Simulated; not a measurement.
# K2Yb2Si2S7Se, PBE: a self-consistent calculation at fixed positions

Program: an electronic-structure code (development build), plane waves with its own PAW datasets. The cell is a crystal's, with a point defect. It was generated, and needn't be a real material.

## Input

Lengths are in Å, energies in eV and positions fractional. Keys for the starting density, mixing and convergence are left out.

```yaml
crystal:
  lattice:
    - [6.433535, -0.071077, 0.110492]
    - [-0.07379, 6.739608, -0.045233]
    - [-2.56809, -0.026257, 8.487119]
  atoms:
    - { symbol: K, position: [0.248492, 0.160645, 0.066556] }
    - { symbol: K, position: [0.733481, 0.667004, 0.943609] }
    - { symbol: Yb, position: [0.267132, 0.205999, 0.568608] }
    - { symbol: Yb, position: [0.726751, 0.661577, 0.437058] }
    - { symbol: Si, position: [0.219175, 0.68751, 0.350623] }
    - { symbol: Si, position: [0.725367, 0.2194, 0.694415] }
    - { symbol: S, position: [0.01036, 0.452084, 0.314721] }
    - { symbol: S, position: [0.017274, 0.974616, 0.677886] }
    - { symbol: S, position: [0.002613, 0.957343, 0.271078] }
    - { symbol: Se, position: [0.019453, 0.450891, 0.719133] }
    - { symbol: S, position: [0.607864, 0.221629, 0.845087] }
    - { symbol: S, position: [0.389115, 0.690024, 0.156331] }
    - { symbol: S, position: [0.395248, 0.748975, 0.57289] }
    - { symbol: S, position: [0.590171, 0.300733, 0.433974] }
kpoints:
  mp_grid: { grid: [3, 3, 2], shift: [0.0, 0.0, 0.5] }
magnetization:
  spin_polarized: false
scf:
  occupations: { method: fermi_dirac }
  lower_state_search: "off"
hamiltonian:
  pseudopotentials: { kind: paw }
  xc: pbe
basis:
  ecutwfc: 420
```

## Result

- Free energy: -43733.4013 eV per cell, -3123.8144 eV per atom (its zero depends on the PAW datasets)
- Energy extrapolated to zero smearing: -43733.1679 eV per cell
- Valence electrons: 132
- k-points at the start of the run: 9
- Spin: not polarised

Electrons near each atom are the smooth valence density's integral over a sphere (radii in Å: K 1.40, Yb 1.40, Si 1.40, S 1.32, Se 1.40). The spheres may overlap, only waves up to 11 Å⁻¹ are summed, and the values aren't ionic charges.

| Atom | Electrons |
|---|---|
| K 1 | 7.81 |
| K 2 | 7.80 |
| Yb 3 | 22.01 |
| Yb 4 | 21.98 |
| Si 5 | 4.12 |
| Si 6 | 4.37 |
| S 7 | 5.52 |
| S 8 | 5.21 |
| S 9 | 5.26 |
| Se 10 | 15.05 |
| S 11 | 5.80 |
| S 12 | 5.30 |
| S 13 | 5.49 |
| S 14 | 5.39 |

Long-wave Fourier components of the smooth valence density, as its integral over the cell times exp(-iG·r), in electrons:

| h k l | d, Å | Re | Im |
|---|---|---|---|
| 0 0 1 | 8.529 | -41.4 | 10.1 |
| 0 1 0 | 6.738 | -17.3 | -6.22 |
| 1 0 0 | 6.188 | 7.60 | -3.43 |
| 1 0 -1 | 5.822 | -5.90 | -6.61 |
| 0 1 -1 | 5.320 | -13.8 | 3.92 |
| 0 1 1 | 5.255 | 29.8 | 0.64 |
| 1 -1 0 | 4.615 | 27.8 | -15.7 |
| 1 1 0 | 4.503 | -38.7 | -22.7 |
| 1 0 1 | 4.463 | 6.22 | 9.16 |
| 1 -1 -1 | 4.437 | -16.3 | 19.0 |
| 1 1 -1 | 4.374 | 22.3 | 21.2 |
| 0 0 2 | 4.265 | 13.9 | -5.27 |
| 1 0 -2 | 4.069 | 16.1 | 6.81 |
| 1 -1 1 | 3.763 | -19.6 | -2.09 |

This state isn't known to be the ground state.
